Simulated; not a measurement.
# F6Li2ZrCl, r2SCAN: a self-consistent calculation at fixed positions

Program: an electronic-structure code (development build), plane waves with its own PAW datasets. The cell is a crystal's, with a point defect. It was generated, and needn't be a real material.

## Input

Lengths are in Å, energies in eV and positions fractional. Keys for the starting density, mixing and convergence are left out.

```yaml
crystal:
  lattice:
    - [5.334546, -0.165886, 0.029357]
    - [-2.810935, 4.557388, -0.150192]
    - [0.02747, -0.146423, 5.029292]
  atoms:
    - { symbol: F, position: [0.326355, 0.989356, 0.217074] }
    - { symbol: F, position: [0.028574, 0.364381, 0.244789] }
    - { symbol: F, position: [0.658839, 0.679517, 0.249504] }
    - { symbol: F, position: [0.008802, 0.658315, 0.770623] }
    - { symbol: F, position: [0.646217, 0.99113, 0.771407] }
    - { symbol: F, position: [0.347404, 0.347952, 0.769817] }
    - { symbol: Li, position: [0.328891, 0.663387, 0.504403] }
    - { symbol: Li, position: [0.681955, 0.344148, 0.480481] }
    - { symbol: Zr, position: [0.996347, 0.0124, 0.01756] }
    - { symbol: Cl, position: [0.416973, 0.785765, 0.062411] }
kpoints:
  mp_grid: { grid: [4, 4, 4], shift: [0.0, 0.5, 0.0] }
magnetization:
  spin_polarized: false
scf:
  occupations: { method: fermi_dirac }
  lower_state_search: "off"
hamiltonian:
  pseudopotentials: { kind: paw }
  xc: r2scan
total_charge: -2
basis:
  ecutwfc: 500
```

## Result

- Free energy: -10531.8034 eV per cell, -1053.1803 eV per atom (its zero depends on the PAW datasets)
- Energy extrapolated to zero smearing: -10531.7201 eV per cell
- Valence electrons: 69
- k-points at the start of the run: 32
- Spin: not polarised

Electrons near each atom are the smooth valence density's integral over a sphere (radii in Å: F 0.96, Li 1.40, Zr 1.40, Cl 1.28). The spheres may overlap, only waves up to 11 Å⁻¹ are summed, and the values aren't ionic charges.

| Atom | Electrons |
|---|---|
| F 1 | 7.02 |
| F 2 | 6.83 |
| F 3 | 6.87 |
| F 4 | 6.78 |
| F 5 | 6.88 |
| F 6 | 6.77 |
| Li 7 | 3.30 |
| Li 8 | 2.79 |
| Zr 9 | 10.45 |
| Cl 10 | 7.64 |

Long-wave Fourier components of the smooth valence density, as its integral over the cell times exp(-iG·r), in electrons:

| h k l | d, Å | Re | Im |
|---|---|---|---|
| 0 0 1 | 5.022 | 13.4 | -3.24 |
| 1 -1 0 | 4.705 | 1.53 | 6.05 |
| 0 1 0 | 4.462 | 5.68 | 6.41 |
| 1 0 0 | 4.452 | 0.62 | -4.14 |
| 1 -1 1 | 3.501 | 7.22 | 2.46 |
| 0 1 -1 | 3.438 | 8.58 | 4.28 |
| 1 -1 -1 | 3.370 | 3.25 | 3.08 |
| 1 0 -1 | 3.370 | 5.70 | -2.49 |
| 1 0 1 | 3.295 | 3.18 | -3.11 |
| 0 1 1 | 3.242 | 12.0 | 2.13 |
| 1 -2 0 | 2.669 | -3.07 | 2.98 |
| 2 -1 0 | 2.663 | -4.14 | -0.53 |
| 1 1 0 | 2.530 | -6.83 | -2.07 |
| 0 0 2 | 2.511 | -19.0 | -1.05 |

This state isn't known to be the ground state.
